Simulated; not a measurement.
# Na2Se2Cu2, r2SCAN with spin-orbit coupling: a self-consistent calculation at fixed positions

Program: an electronic-structure code (development build), plane waves with its own PAW datasets. The cell is a crystal's, with a point defect. It was generated, and needn't be a real material.

## Input

Lengths are in Å, energies in eV and positions fractional. Keys for the starting density, mixing and convergence are left out.

```yaml
crystal:
  lattice:
    - [4.080658, -0.000802, -0.000596]
    - [-0.000802, 4.093427, 0.005016]
    - [-0.000991, 0.008344, 6.795974]
  atoms:
    - { symbol: Na, position: [0.250646, 0.263474, 0.745914] }
    - { symbol: Se, position: [0.751513, 0.716887, 0.266963] }
    - { symbol: Na, position: [0.246597, 0.263399, 0.143329] }
    - { symbol: Se, position: [0.726337, 0.726742, 0.86117] }
    - { symbol: Cu, position: [0.756065, 0.31025, 0.497096], spin: 1, spin_axis: [-0.00015, 0.00123, 1.0] }
    - { symbol: Cu, position: [0.241948, 0.725688, 0.526286], spin: 1, spin_axis: [-0.00015, 0.00123, 1.0] }
kpoints:
  mp_grid: { grid: [5, 5, 3], shift: [0.5, 0.0, 0.5] }
magnetization:
  noncollinear: true
  spin_orbit: true
scf:
  occupations: { method: fermi_dirac }
hamiltonian:
  pseudopotentials: { kind: paw_fr }
  xc: r2scan
basis:
  ecutwfc: 500
```

## Result

- Free energy: -27186.7425 eV per cell, -4531.1238 eV per atom (its zero depends on the PAW datasets)
- Energy extrapolated to zero smearing: -27186.7132 eV per cell
- Valence electrons: 88
- k-points at the start of the run: 75
- Spin: spinor wavefunctions, with every site's spin moment under 0.01 μB

Electrons near each atom are the smooth valence density's integral over a sphere (radii in Å: Na 1.40, Se 1.40, Cu 1.40). The spheres may overlap, only waves up to 11 Å⁻¹ are summed, and the values aren't ionic charges.

| Atom | Electrons |
|---|---|
| Na 1 | 8.54 |
| Se 2 | 15.09 |
| Na 3 | 8.25 |
| Se 4 | 14.92 |
| Cu 5 | 18.44 |
| Cu 6 | 18.30 |

Long-wave Fourier components of the smooth valence density, as the integral over the cell of the density times exp(-iG·r), in electrons:

| h k l | d, Å | Re | Im |
|---|---|---|---|
| 0 0 1 | 6.796 | -22.8 | 1.11 |
| 0 1 0 | 4.093 | -14.3 | 11.5 |
| 1 0 0 | 4.081 | -0.21 | 10.7 |
| 0 1 1 | 3.510 | 8.16 | 2.24 |
| 0 1 -1 | 3.503 | 5.63 | 0.84 |
| 1 0 -1 | 3.499 | -9.60 | 3.53 |
| 1 0 1 | 3.498 | 4.70 | 0.51 |
| 0 0 2 | 3.398 | 7.66 | 2.63 |
| 1 -1 0 | 2.890 | 6.15 | -4.37 |
| 1 1 0 | 2.889 | -6.39 | -7.07 |
| 1 -1 -1 | 2.662 | 38.0 | 6.55 |
| 1 1 1 | 2.660 | -35.2 | 4.49 |
| 1 -1 1 | 2.658 | 33.0 | 1.14 |
| 1 1 -1 | 2.658 | -34.0 | -1.65 |

This state isn't known to be the ground state.
